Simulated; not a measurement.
# Mn2Ge2Ta, LDA: a self-consistent calculation at fixed positions

Program: an electronic-structure code (development build), plane waves with its own PAW datasets. The cell is a known structure type with other elements put in, then strained and with its atoms displaced. It was generated, and needn't be a real material.

## Input

Lengths are in Å, energies in eV and positions fractional. Keys for the starting density, mixing and convergence are left out.

```yaml
crystal:
  lattice:
    - [-0.001235, 3.879693, 0.074699]
    - [3.948655, -0.001235, -0.006498]
    - [1.981666, 1.847768, -4.683102]
  atoms:
    - { symbol: Mn, position: [0.741209, 0.272742, 0.486031] }
    - { symbol: Mn, position: [0.255189, 0.741527, 0.455733] }
    - { symbol: Ge, position: [0.404332, 0.339725, 0.26973] }
    - { symbol: Ge, position: [0.643592, 0.582166, 0.746595] }
    - { symbol: Ta, position: [0.954683, 0.938777, 0.032228] }
kpoints:
  mp_grid: { grid: [5, 5, 4], shift: [0.0, 0.0, 0.5] }
magnetization:
  spin_polarized: false
scf:
  occupations: { method: fermi_dirac, width: 0.0496 }
  lower_state_search: "off"
hamiltonian:
  pseudopotentials: { kind: paw }
  xc: lda
basis:
  ecutwfc: 420
```

## Result

- Free energy: -25794.5249 eV per cell, -5158.9050 eV per atom (its zero depends on the PAW datasets)
- Energy extrapolated to zero smearing: -25794.4993 eV per cell
- Valence electrons: 71
- k-points at the start of the run: 50
- Spin: not polarised

Electrons near each atom are the smooth valence density's integral over a sphere (radii in Å: Mn 1.40, Ge 1.40, Ta 1.40). The spheres may overlap, only waves up to 11 Å⁻¹ are summed, and the values aren't ionic charges.

| Atom | Electrons |
|---|---|
| Mn 1 | 15.54 |
| Mn 2 | 15.35 |
| Ge 3 | 14.28 |
| Ge 4 | 13.63 |
| Ta 5 | 10.93 |

Long-wave Fourier components of the smooth valence density, as its integral over the cell times exp(-iG·r), in electrons:

| h k l | d, Å | Re | Im |
|---|---|---|---|
| 0 0 1 | 4.715 | -17.6 | -6.54 |
| 0 1 1 | 3.647 | -1.06 | -0.54 |
| 0 1 0 | 3.638 | -9.98 | -0.66 |
| 1 0 0 | 3.636 | -8.91 | 4.62 |
| 1 0 1 | 3.538 | -6.45 | 3.07 |
| 1 -1 0 | 2.767 | 3.24 | -8.91 |
| 1 1 1 | 2.766 | 4.09 | 0.54 |
| 1 0 -1 | 2.489 | 19.6 | 0.67 |
| 0 1 2 | 2.463 | 13.9 | 0.20 |
| 0 1 -1 | 2.455 | 16.3 | 6.48 |
| 1 -1 -1 | 2.418 | 21.0 | -1.29 |
| 1 1 0 | 2.412 | 22.5 | 2.45 |
| 1 0 2 | 2.397 | 20.4 | -3.13 |
| 1 1 2 | 2.360 | 17.1 | 6.79 |

This state isn't known to be the ground state.
